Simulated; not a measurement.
# Ti2Cl2O2, r2SCAN +U: a self-consistent calculation at fixed positions

Program: an electronic-structure code (development build), plane waves with its own PAW datasets. The cell is strained, with displaced atoms. It was generated, and needn't be a real material.

## Input

Lengths are in Å, energies in eV and positions fractional. Keys for the starting density, mixing and convergence are left out.

```yaml
crystal:
  lattice:
    - [3.748626, 0.009987, -0.102855]
    - [0.008906, 3.466022, 0.01667]
    - [-0.217923, 0.039604, 8.371758]
  atoms:
    - { symbol: Ti, position: [0.003913, 0.498594, 0.118968] }
    - { symbol: Ti, position: [0.490528, 0.001153, 0.877711] }
    - { symbol: Cl, position: [0.015518, 0.003792, 0.319937] }
    - { symbol: Cl, position: [0.498315, 0.503702, 0.673639] }
    - { symbol: O, position: [0.999825, 0.999829, 0.930292] }
    - { symbol: O, position: [0.502474, 0.496743, 0.062825] }
kpoints:
  mp_grid: { grid: [5, 5, 2], shift: [0.5, 0.5, 0.5] }
magnetization:
  spin_polarized: true
scf:
  occupations: { method: fermi_dirac, width: 0.0569 }
hamiltonian:
  pseudopotentials: { kind: paw }
  xc: r2scan
  hubbard:
    projectors: all-electron-ortho-atomic
    sites: [{ species: Ti, l: d, u_eff: 6.53 }]
basis:
  ecutwfc: 500
```

## Result

- Free energy: -8316.3025 eV per cell, -1386.0504 eV per atom (its zero depends on the PAW datasets)
- Energy extrapolated to zero smearing: -8316.3025 eV per cell
- Valence electrons: 50
- k-points at the start of the run: 25
- Spin: collinear
- Total spin moment of the cell: about 2.0 μB

Electrons near each atom are the smooth valence density's integral over a sphere (radii in Å: Ti 1.40, Cl 1.28, O 0.95). The spheres may overlap, only waves up to 11 Å⁻¹ are summed, and the values aren't ionic charges. The spin moments are the program's own, from other spheres that don't overlap.

| Atom | Electrons | Spin moment, μB |
|---|---|---|
| Ti 1 | 11.10 | 0.70 |
| Ti 2 | 11.11 | 0.70 |
| Cl 3 | 6.32 | 0.00 |
| Cl 4 | 6.31 | 0.00 |
| O 5 | 5.86 | -0.03 |
| O 6 | 5.86 | -0.03 |

Long-wave Fourier components of the smooth valence density, as its integral over the cell times exp(-iG·r), in electrons:

| h k l | d, Å | Re | Im |
|---|---|---|---|
| 0 0 1 | 8.362 | 20.8 | 0.29 |
| 0 0 2 | 4.181 | 2.04 | 0.07 |
| 1 0 0 | 3.745 | -0.01 | -1.08 |
| 1 0 -1 | 3.488 | 0.31 | 14.2 |
| 0 1 0 | 3.466 | 0.00 | -0.23 |
| 1 0 1 | 3.351 | 0.09 | -14.1 |
| 0 1 1 | 3.213 | -0.26 | 6.90 |
| 0 1 -1 | 3.191 | 0.17 | -7.24 |
| 1 0 -2 | 2.867 | -0.69 | 2.35 |
| 0 0 3 | 2.787 | 0.24 | 0.29 |
| 1 0 2 | 2.718 | 0.28 | -2.00 |
| 0 1 2 | 2.681 | -0.69 | 23.8 |
| 0 1 -2 | 2.656 | -0.75 | -23.6 |
| 1 1 0 | 2.551 | 0.93 | -0.56 |

This state isn't known to be the ground state.
